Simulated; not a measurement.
# CuBP4N4, PBE: a self-consistent calculation at fixed positions

Program: an electronic-structure code (development build), plane waves with its own PAW datasets. The cell is disordered. It was generated, and needn't be a real material.

## Input

Lengths are in Å, energies in eV and positions fractional. Keys for the starting density, mixing and convergence are left out.

```yaml
crystal:
  lattice:
    - [5.793422, 0.490817, -0.735675]
    - [0.200134, 7.458784, -0.597661]
    - [-0.231715, 0.535029, 6.27406]
  atoms:
    - { symbol: Cu, position: [0.038183, 0.287722, 0.812487] }
    - { symbol: B, position: [0.954112, 0.981511, 0.144385] }
    - { symbol: P, position: [0.243512, 0.621193, 0.127436] }
    - { symbol: P, position: [0.87708, 0.68398, 0.515332] }
    - { symbol: P, position: [0.458358, 0.475112, 0.606604] }
    - { symbol: P, position: [0.308678, 0.910566, 0.600555] }
    - { symbol: "N", position: [0.943212, 0.325441, 0.291887] }
    - { symbol: "N", position: [0.635822, 0.761633, 0.976907] }
    - { symbol: "N", position: [0.710539, 0.07064, 0.50704] }
    - { symbol: "N", position: [0.577413, 0.231752, 0.985748] }
kpoints:
  mp_grid: { grid: [3, 3, 3], shift: [0.0, 0.0, 0.5] }
magnetization:
  spin_polarized: false
scf:
  occupations: { method: fermi_dirac }
  lower_state_search: "off"
hamiltonian:
  pseudopotentials: { kind: paw }
  xc: pbe
basis:
  ecutwfc: 420
```

## Result

- Free energy: -11302.3166 eV per cell, -1130.2317 eV per atom (its zero depends on the PAW datasets)
- Energy extrapolated to zero smearing: -11302.0735 eV per cell
- Valence electrons: 62
- k-points at the start of the run: 14
- Spin: not polarised

Electrons near each atom are the smooth valence density's integral over a sphere (radii in Å: Cu 1.40, B 1.15, P 1.39, N 1.02). The spheres may overlap, only waves up to 11 Å⁻¹ are summed, and the values aren't ionic charges.

| Atom | Electrons |
|---|---|
| Cu 1 | 17.69 |
| B 2 | 1.77 |
| P 3 | 3.58 |
| P 4 | 3.58 |
| P 5 | 3.59 |
| P 6 | 3.58 |
| N 7 | 4.05 |
| N 8 | 4.07 |
| N 9 | 4.06 |
| N 10 | 4.04 |

Long-wave Fourier components of the smooth valence density, as its integral over the cell times exp(-iG·r), in electrons:

| h k l | d, Å | Re | Im |
|---|---|---|---|
| 0 1 0 | 7.429 | -3.97 | -15.2 |
| 0 0 1 | 6.224 | 4.33 | 13.4 |
| 1 0 0 | 5.747 | 13.0 | 2.51 |
| 1 1 0 | 4.841 | -4.76 | -11.0 |
| 0 1 1 | 4.826 | 9.14 | -7.51 |
| 0 1 -1 | 4.718 | -14.8 | -3.71 |
| 1 0 -1 | 4.594 | -2.43 | -8.46 |
| 1 -1 0 | 4.299 | -3.76 | 19.9 |
| 1 1 -1 | 4.056 | -14.9 | 2.58 |
| 1 0 1 | 3.928 | 6.02 | 5.32 |
| 1 -1 -1 | 3.774 | 12.4 | 3.17 |
| 0 2 0 | 3.715 | -17.9 | 6.08 |
| 1 1 1 | 3.622 | 8.35 | -12.2 |
| 1 -1 1 | 3.340 | -7.89 | 8.67 |

This state isn't known to be the ground state.
